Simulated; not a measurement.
# Cs3O6, PBE: a self-consistent calculation at fixed positions

Program: an electronic-structure code (development build), plane waves with its own PAW datasets. The cell is a slab in vacuum. It was generated, and needn't be a real material.

## Input

Lengths are in Å, energies in eV and positions fractional. Keys for the starting density, mixing and convergence are left out.

```yaml
crystal:
  lattice:
    - [6.503923, 0.0, 0.0]
    - [0.136516, 4.614101, 0.0]
    - [0.0, 0.0, 21.78918548]
  atoms:
    - { symbol: Cs, position: [0.245428, 0.242277, 0.39389854] }
    - { symbol: Cs, position: [0.746696, 0.727026, 0.50165166] }
    - { symbol: Cs, position: [0.247371, 0.257131, 0.60989822] }
    - { symbol: O, position: [0.500263, 0.765842, 0.39010178] }
    - { symbol: O, position: [0.008417, 0.243909, 0.50379302] }
    - { symbol: O, position: [0.492753, 0.752977, 0.60847454] }
    - { symbol: O, position: [0.978096, 0.751524, 0.39025348] }
    - { symbol: O, position: [0.492319, 0.253049, 0.50118821] }
    - { symbol: O, position: [0.014474, 0.762533, 0.60935892] }
kpoints:
  mp_grid: { grid: [3, 4, 1], shift: [0.5, 0.5, 0.0] }
magnetization:
  spin_polarized: false
scf:
  occupations: { method: fermi_dirac }
  lower_state_search: "off"
hamiltonian:
  pseudopotentials: { kind: paw }
  xc: pbe
efield:
  axis: 3
  dipole_correction: true
basis:
  ecutwfc: 420
```

## Result

- Free energy: -20394.6651 eV per cell, -2266.0739 eV per atom (its zero depends on the PAW datasets)
- Energy extrapolated to zero smearing: -20394.1506 eV per cell
- Valence electrons: 63
- k-points at the start of the run: 6
- Spin: not polarised

Electrons near each atom are the smooth valence density's integral over a sphere (radii in Å: Cs 1.40, O 0.95). The spheres may overlap, only waves up to 11 Å⁻¹ are summed, and the values aren't ionic charges.

| Atom | Electrons |
|---|---|
| Cs 1 | 6.66 |
| Cs 2 | 6.63 |
| Cs 3 | 6.66 |
| O 4 | 5.20 |
| O 5 | 5.25 |
| O 6 | 5.21 |
| O 7 | 5.20 |
| O 8 | 5.25 |
| O 9 | 5.21 |

Long-wave Fourier components of the smooth valence density, as its integral over the cell times exp(-iG·r), in electrons:

| h k l | d, Å | Re | Im |
|---|---|---|---|
| 0 0 1 | 21.789 | -52.9 | 0.39 |
| 0 0 2 | 10.895 | 28.0 | -0.60 |
| 0 0 3 | 7.263 | -1.37 | 0.64 |
| 1 0 0 | 6.501 | 0.09 | -7.26 |
| 1 0 1 | 6.230 | 1.05 | 4.34 |
| 1 0 -1 | 6.230 | -1.09 | 4.14 |
| 1 0 2 | 5.583 | -1.60 | 2.80 |
| 1 0 -2 | 5.583 | 1.33 | 3.11 |
| 0 0 4 | 5.447 | -14.5 | -0.65 |
| 1 0 3 | 4.844 | 1.25 | -9.90 |
| 1 0 -3 | 4.844 | -0.71 | -10.2 |
| 0 1 0 | 4.614 | 0.45 | 5.23 |
| 0 1 1 | 4.514 | 0.02 | -3.11 |
| 0 1 -1 | 4.514 | -0.44 | -2.41 |

This state isn't known to be the ground state.
